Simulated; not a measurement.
# W2Si2I2, r2SCAN +U: a self-consistent calculation at fixed positions

Program: an electronic-structure code (development build), plane waves with its own PAW datasets. The cell is a known structure type with other elements put in, at an estimated volume. It was generated, and needn't be a real material.

## Input

Lengths are in Å, energies in eV and positions fractional. Keys for the starting density, mixing and convergence are left out.

```yaml
crystal:
  lattice:
    - [4.22922732, 0.0, 0.0]
    - [0.0, 4.22922732, 0.0]
    - [0.0, 0.0, 8.17592611]
  atoms:
    - { symbol: W, position: [0.0, 0.5, 0.2] }
    - { symbol: W, position: [0.5, 0.0, 0.8] }
    - { symbol: Si, position: [0.0, 0.0, 0.0] }
    - { symbol: Si, position: [0.5, 0.5, 0.0] }
    - { symbol: I, position: [0.0, 0.5, 0.7] }
    - { symbol: I, position: [0.5, 0.0, 0.3] }
kpoints:
  mp_grid: { grid: [4, 4, 3], shift: [0.5, 0.5, 0.5] }
magnetization:
  spin_polarized: false
scf:
  occupations: { method: fermi_dirac }
  lower_state_search: "off"
hamiltonian:
  pseudopotentials: { kind: paw }
  xc: r2scan
  hubbard:
    projectors: all-electron-ortho-atomic
    sites: [{ species: W, l: d, u_eff: 2.01 }]
basis:
  ecutwfc: 500
```

## Result

- Free energy: -37117.9303 eV per cell, -6186.3217 eV per atom (its zero depends on the PAW datasets)
- Energy extrapolated to zero smearing: -37117.8421 eV per cell
- Valence electrons: 70
- k-points at the start of the run: 6
- Spin: not polarised

Electrons near each atom are the smooth valence density's integral over a sphere (radii in Å: W 1.40, Si 1.40, I 1.40). The spheres may overlap, only waves up to 11 Å⁻¹ are summed, and the values aren't ionic charges.

| Atom | Electrons |
|---|---|
| W 1 | 12.25 |
| W 2 | 12.25 |
| Si 3 | 3.36 |
| Si 4 | 3.36 |
| I 5 | 15.08 |
| I 6 | 15.08 |

Eigenvalues of the Hubbard occupation matrices (for one spin):

- W 1 5d: 0.23 0.43 0.58 0.58 0.73
- W 2 5d: 0.23 0.43 0.58 0.58 0.73

Long-wave Fourier components of the smooth valence density, as its integral over the cell times exp(-iG·r), in electrons:

| h k l | d, Å | Re | Im |
|---|---|---|---|
| 0 0 1 | 8.176 | 5.02 | 0.00 |
| 0 0 2 | 4.088 | -31.4 | 0.00 |
| 0 1 1 | 3.756 | 0.00 | -5.38 |
| 0 1 -1 | 3.756 | 0.00 | 5.38 |
| 1 0 1 | 3.756 | 0.00 | 5.38 |
| 1 0 -1 | 3.756 | 0.00 | -5.38 |
| 1 1 0 | 2.990 | -32.6 | 0.00 |
| 1 -1 0 | 2.990 | -32.6 | 0.00 |
| 0 1 2 | 2.939 | 0.00 | 20.5 |
| 0 1 -2 | 2.939 | 0.00 | -20.5 |
| 1 0 2 | 2.939 | 0.00 | -20.5 |
| 1 0 -2 | 2.939 | 0.00 | 20.5 |
| 1 1 1 | 2.808 | 3.26 | 0.00 |
| 1 1 -1 | 2.808 | 3.26 | 0.00 |

This state isn't known to be the ground state.
